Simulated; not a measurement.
# Pb4Y2, PBE with spin-orbit coupling: a self-consistent calculation at fixed positions

Program: an electronic-structure code (development build), plane waves with its own PAW datasets. The cell is strained, with displaced atoms. It was generated, and needn't be a real material.

## Input

Lengths are in Å, energies in eV and positions fractional. Keys for the starting density, mixing and convergence are left out.

```yaml
crystal:
  lattice:
    - [4.656932, -0.062866, 0.084607]
    - [2.442178, -8.303186, 0.059534]
    - [-0.082748, 0.009316, -4.32626]
  atoms:
    - { symbol: Pb, position: [0.345618, 0.069459, 0.693639] }
    - { symbol: Pb, position: [0.461474, 0.880162, 0.284813] }
    - { symbol: "Y", position: [0.038933, 0.825463, 0.738431] }
    - { symbol: "Y", position: [0.938995, 0.232968, 0.27507] }
    - { symbol: Pb, position: [0.798609, 0.493693, 0.768551] }
    - { symbol: Pb, position: [0.256953, 0.526909, 0.244674] }
kpoints:
  mp_grid: { grid: [4, 2, 4], shift: [0.5, 0.5, 0.5] }
magnetization:
  noncollinear: true
  spin_orbit: true
scf:
  occupations: { method: fermi_dirac }
hamiltonian:
  pseudopotentials: { kind: paw_fr }
  xc: pbe
basis:
  ecutwfc: 420
```

## Result

- Free energy: -55477.3020 eV per cell, -9246.2170 eV per atom (its zero depends on the PAW datasets)
- Energy extrapolated to zero smearing: -55477.2412 eV per cell
- Valence electrons: 78
- k-points at the start of the run: 16
- Spin: spinor wavefunctions, with every site's spin moment under 0.01 μB

Electrons near each atom are the smooth valence density's integral over a sphere (radii in Å: Pb 1.40, Y 1.40). The spheres may overlap, only waves up to 11 Å⁻¹ are summed, and the values aren't ionic charges.

| Atom | Electrons |
|---|---|
| Pb 1 | 12.60 |
| Pb 2 | 12.48 |
| Y 3 | 8.95 |
| Y 4 | 8.97 |
| Pb 5 | 12.19 |
| Pb 6 | 12.15 |

Long-wave Fourier components of the smooth valence density, as its integral over the cell times exp(-iG·r), in electrons:

| h k l | d, Å | Re | Im |
|---|---|---|---|
| 0 1 0 | 8.269 | 1.00 | 3.94 |
| 1 1 0 | 4.511 | -6.62 | -14.8 |
| 1 0 0 | 4.448 | 1.07 | -10.4 |
| 0 0 1 | 4.324 | -5.89 | -0.33 |
| 0 2 0 | 4.135 | 14.9 | 4.07 |
| 0 1 -1 | 3.837 | -5.67 | -2.96 |
| 0 1 1 | 3.826 | -6.57 | 4.20 |
| 1 2 0 | 3.604 | -16.2 | -6.86 |
| 1 -1 0 | 3.509 | -13.2 | -4.05 |
| 1 1 -1 | 3.181 | -1.19 | 7.58 |
| 1 0 -1 | 3.155 | 10.0 | -3.19 |
| 1 1 1 | 3.066 | 5.96 | -2.09 |
| 1 0 1 | 3.048 | -5.35 | 9.06 |
| 0 2 -1 | 2.994 | -4.02 | -6.12 |

This state isn't known to be the ground state.
